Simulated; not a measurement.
# CsI3SnCl, BLYP: a self-consistent calculation at fixed positions

Program: an electronic-structure code (development build), plane waves with its own PAW datasets. The cell is a crystal's, with a point defect. It was generated, and needn't be a real material.

## Input

Lengths are in Å, energies in eV and positions fractional. Keys for the starting density, mixing and convergence are left out.

```yaml
crystal:
  lattice:
    - [6.411971, 0.003875, -0.056581]
    - [0.003875, 6.386646, -0.033001]
    - [-0.056581, -0.033001, 6.493891]
  atoms:
    - { symbol: Cs, position: [0.047332, 0.019534, 0.993319] }
    - { symbol: I, position: [0.011593, 0.484313, 0.501008] }
    - { symbol: I, position: [0.500514, 0.017018, 0.513693] }
    - { symbol: I, position: [0.437359, 0.487514, 0.985893] }
    - { symbol: Sn, position: [0.465194, 0.541754, 0.514427] }
    - { symbol: Cl, position: [0.167426, 0.476899, 0.825482] }
kpoints:
  mp_grid: { grid: [3, 3, 3], shift: [0.5, 0.0, 0.0] }
magnetization:
  spin_polarized: false
scf:
  occupations: { method: fermi_dirac, width: 0.0867 }
  lower_state_search: "off"
hamiltonian:
  pseudopotentials: { kind: paw }
  xc: blyp
basis:
  ecutwfc: 420
```

## Result

- Free energy: -35404.1323 eV per cell, -5900.6887 eV per atom (its zero depends on the PAW datasets)
- Energy extrapolated to zero smearing: -35404.0975 eV per cell
- Valence electrons: 81
- k-points at the start of the run: 14
- Spin: not polarised

Electrons near each atom are the smooth valence density's integral over a sphere (radii in Å: Cs 1.40, I 1.40, Sn 1.40, Cl 1.28). The spheres may overlap, only waves up to 11 Å⁻¹ are summed, and the values aren't ionic charges.

| Atom | Electrons |
|---|---|
| Cs 1 | 6.66 |
| I 2 | 15.26 |
| I 3 | 15.09 |
| I 4 | 15.53 |
| Sn 5 | 12.13 |
| Cl 6 | 6.85 |

Long-wave Fourier components of the smooth valence density, as its integral over the cell times exp(-iG·r), in electrons:

| h k l | d, Å | Re | Im |
|---|---|---|---|
| 0 0 1 | 6.493 | -17.8 | 9.31 |
| 1 0 0 | 6.411 | -16.3 | -16.4 |
| 0 1 0 | 6.386 | -25.7 | -2.81 |
| 1 0 -1 | 4.603 | -0.27 | -4.87 |
| 0 1 -1 | 4.577 | -0.59 | 3.19 |
| 0 1 1 | 4.530 | 0.69 | -7.27 |
| 1 1 0 | 4.527 | -2.49 | 8.43 |
| 1 0 1 | 4.523 | 8.98 | -6.06 |
| 1 -1 0 | 4.522 | -1.03 | 13.6 |
| 1 1 -1 | 3.748 | 31.1 | 6.21 |
| 1 -1 -1 | 3.720 | 34.0 | 0.22 |
| 1 -1 1 | 3.702 | 25.4 | -0.94 |
| 1 1 1 | 3.680 | 23.6 | 3.11 |
| 0 0 2 | 3.246 | 41.7 | 1.83 |

This state isn't known to be the ground state.
